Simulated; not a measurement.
# Fe2O4Cu2B2Co3Hf, PBE: a self-consistent calculation at fixed positions

Program: an electronic-structure code (development build), plane waves with its own PAW datasets. The cell is a stack of two films. It was generated, and needn't be a real material.

## Input

Lengths are in Å, energies in eV and positions fractional. Keys for the starting density, mixing and convergence are left out.

```yaml
crystal:
  lattice:
    - [3.048221, -0.016261, 0.019775]
    - [0.733395, 5.281923, 0.007403]
    - [0.066318, 0.004714, 10.175814]
  atoms:
    - { symbol: Fe, position: [0.752118, 0.049121, 0.048356] }
    - { symbol: Fe, position: [0.251608, 0.974914, 0.323869] }
    - { symbol: O, position: [0.847858, 0.798791, 0.236299] }
    - { symbol: O, position: [0.389042, 0.724532, 0.506376] }
    - { symbol: O, position: [0.201984, 0.198797, 0.149608] }
    - { symbol: O, position: [0.69407, 0.104827, 0.452374] }
    - { symbol: Cu, position: [0.980719, 0.527684, 0.202772] }
    - { symbol: Cu, position: [0.503572, 0.442718, 0.489496] }
    - { symbol: B, position: [0.118522, 0.652334, 0.796225] }
    - { symbol: B, position: [0.170782, 0.183375, 0.918981] }
    - { symbol: Co, position: [0.66201, 0.915537, 0.865196] }
    - { symbol: Co, position: [0.660789, 0.649207, 0.67652] }
    - { symbol: Co, position: [0.670098, 0.406184, 0.863064] }
    - { symbol: Hf, position: [0.202249, 0.152906, 0.682288] }
kpoints:
  mp_grid: { grid: [6, 4, 2], shift: [0.0, 0.5, 0.5] }
magnetization:
  spin_polarized: false
scf:
  occupations: { method: fermi_dirac }
  lower_state_search: "off"
hamiltonian:
  pseudopotentials: { kind: paw }
  xc: pbe
basis:
  ecutwfc: 420
```

## Result

- Free energy: -55883.3808 eV per cell, -3991.6701 eV per atom (its zero depends on the PAW datasets)
- Energy extrapolated to zero smearing: -55883.1697 eV per cell
- Valence electrons: 177
- k-points at the start of the run: 24
- Spin: not polarised

Electrons near each atom are the smooth valence density's integral over a sphere (radii in Å: Fe 1.40, O 0.95, Cu 1.40, B 1.15, Co 1.39, Hf 1.40). The spheres may overlap, only waves up to 11 Å⁻¹ are summed, and the values aren't ionic charges.

| Atom | Electrons |
|---|---|
| Fe 1 | 16.30 |
| Fe 2 | 15.77 |
| O 3 | 6.01 |
| O 4 | 5.91 |
| O 5 | 5.64 |
| O 6 | 5.59 |
| Cu 7 | 20.22 |
| Cu 8 | 20.42 |
| B 9 | 3.15 |
| B 10 | 3.18 |
| Co 11 | 17.60 |
| Co 12 | 17.47 |
| Co 13 | 17.37 |
| Hf 14 | 24.00 |

Long-wave Fourier components of the smooth valence density, as its integral over the cell times exp(-iG·r), in electrons:

| h k l | d, Å | Re | Im |
|---|---|---|---|
| 0 0 1 | 10.175 | -5.35 | 17.0 |
| 0 1 0 | 5.286 | 4.99 | -10.1 |
| 0 0 2 | 5.088 | -19.8 | -2.92 |
| 0 1 1 | 4.693 | 23.0 | -3.11 |
| 0 1 -1 | 4.689 | 6.74 | -2.09 |
| 0 1 2 | 3.667 | -4.62 | -1.67 |
| 0 1 -2 | 3.664 | 5.20 | -19.9 |
| 0 0 3 | 3.392 | -13.3 | 6.17 |
| 1 0 0 | 3.021 | -13.7 | 16.7 |
| 1 0 1 | 2.906 | 4.83 | 2.10 |
| 1 0 -1 | 2.886 | 30.6 | 52.5 |
| 0 1 3 | 2.856 | 27.0 | -15.1 |
| 0 1 -3 | 2.853 | 53.9 | 13.6 |
| 1 1 0 | 2.787 | -12.3 | -16.7 |

This state isn't known to be the ground state.
